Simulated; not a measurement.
# Ti2Gd2Si2, LDA: a self-consistent calculation at fixed positions

Program: an electronic-structure code (development build), plane waves with its own PAW datasets. The cell matches entry 1521559 of the Crystallography Open Database, at 1.003 times its volume per atom.

## Input

Lengths are in Å, energies in eV and positions fractional. Keys for the starting density, mixing and convergence are left out.

```yaml
crystal:
  lattice:
    - [4.04968902, 0.0, 0.0]
    - [0.0, 4.04968902, 0.0]
    - [0.0, 0.0, 7.64696593]
  symmetry: { detect: false, time_reversal: true }
  atoms:
    - { symbol: Ti, position: [0.75, 0.25, 0.0], spin: 1.0 }
    - { symbol: Ti, position: [0.25, 0.75, 0.0], spin: 1.0 }
    - { symbol: Gd, position: [0.25, 0.25, 0.651], spin: 7.0 }
    - { symbol: Gd, position: [0.75, 0.75, 0.349], spin: 7.0 }
    - { symbol: Si, position: [0.25, 0.25, 0.244] }
    - { symbol: Si, position: [0.75, 0.75, 0.756] }
kpoints:
  mp_grid: { grid: [5, 5, 3], shift: [0.5, 0.5, 0.0] }
magnetization:
  spin_polarized: true
scf:
  occupations: { method: fermi_dirac, width: 0.0381 }
  lower_state_search: standard
hamiltonian:
  pseudopotentials: { kind: paw }
  xc: lda
basis:
  ecutwfc: 420
```

## Result

- Free energy: -24375.4316 eV per cell, -4062.5719 eV per atom (its zero depends on the PAW datasets)
- Energy extrapolated to zero smearing: -24375.4222 eV per cell
- Valence electrons: 68
- k-points at the start of the run: 38
- Spin: collinear
- Total spin moment of the cell: about 14.0 μB

Electrons near each atom are the smooth valence density's integral over a sphere (radii in Å: Ti 1.40, Gd 1.40, Si 1.40). The spheres may overlap, only waves up to 11 Å⁻¹ are summed, and the values aren't ionic charges. The spin moments are the program's own, from other spheres that don't overlap.

| Atom | Electrons | Spin moment, μB |
|---|---|---|
| Ti 1 | 10.89 | -0.28 |
| Ti 2 | 10.89 | -0.28 |
| Gd 3 | 15.78 | 7.05 |
| Gd 4 | 15.78 | 7.05 |
| Si 5 | 3.43 | -0.02 |
| Si 6 | 3.43 | -0.02 |

Long-wave Fourier components of the smooth valence density, as its integral over the cell times exp(-iG·r), in electrons:

| h k l | d, Å | Re | Im |
|---|---|---|---|
| 0 0 1 | 7.647 | 3.31 | 0.00 |
| 0 0 2 | 3.824 | 5.34 | 0.00 |
| 0 1 1 | 3.579 | 16.0 | 0.00 |
| 0 1 -1 | 3.579 | -16.0 | 0.00 |
| 1 0 1 | 3.579 | 16.0 | 0.00 |
| 1 0 -1 | 3.579 | -16.0 | 0.00 |
| 1 1 0 | 2.864 | -7.97 | 0.00 |
| 1 -1 0 | 2.864 | 7.97 | 0.00 |
| 0 1 2 | 2.780 | -18.4 | 0.00 |
| 0 1 -2 | 2.780 | 18.4 | 0.00 |
| 1 0 2 | 2.780 | -18.4 | 0.00 |
| 1 0 -2 | 2.780 | 18.4 | 0.00 |
| 1 1 1 | 2.682 | 24.0 | 0.00 |
| 1 1 -1 | 2.682 | 24.0 | 0.00 |

This state isn't known to be the ground state.
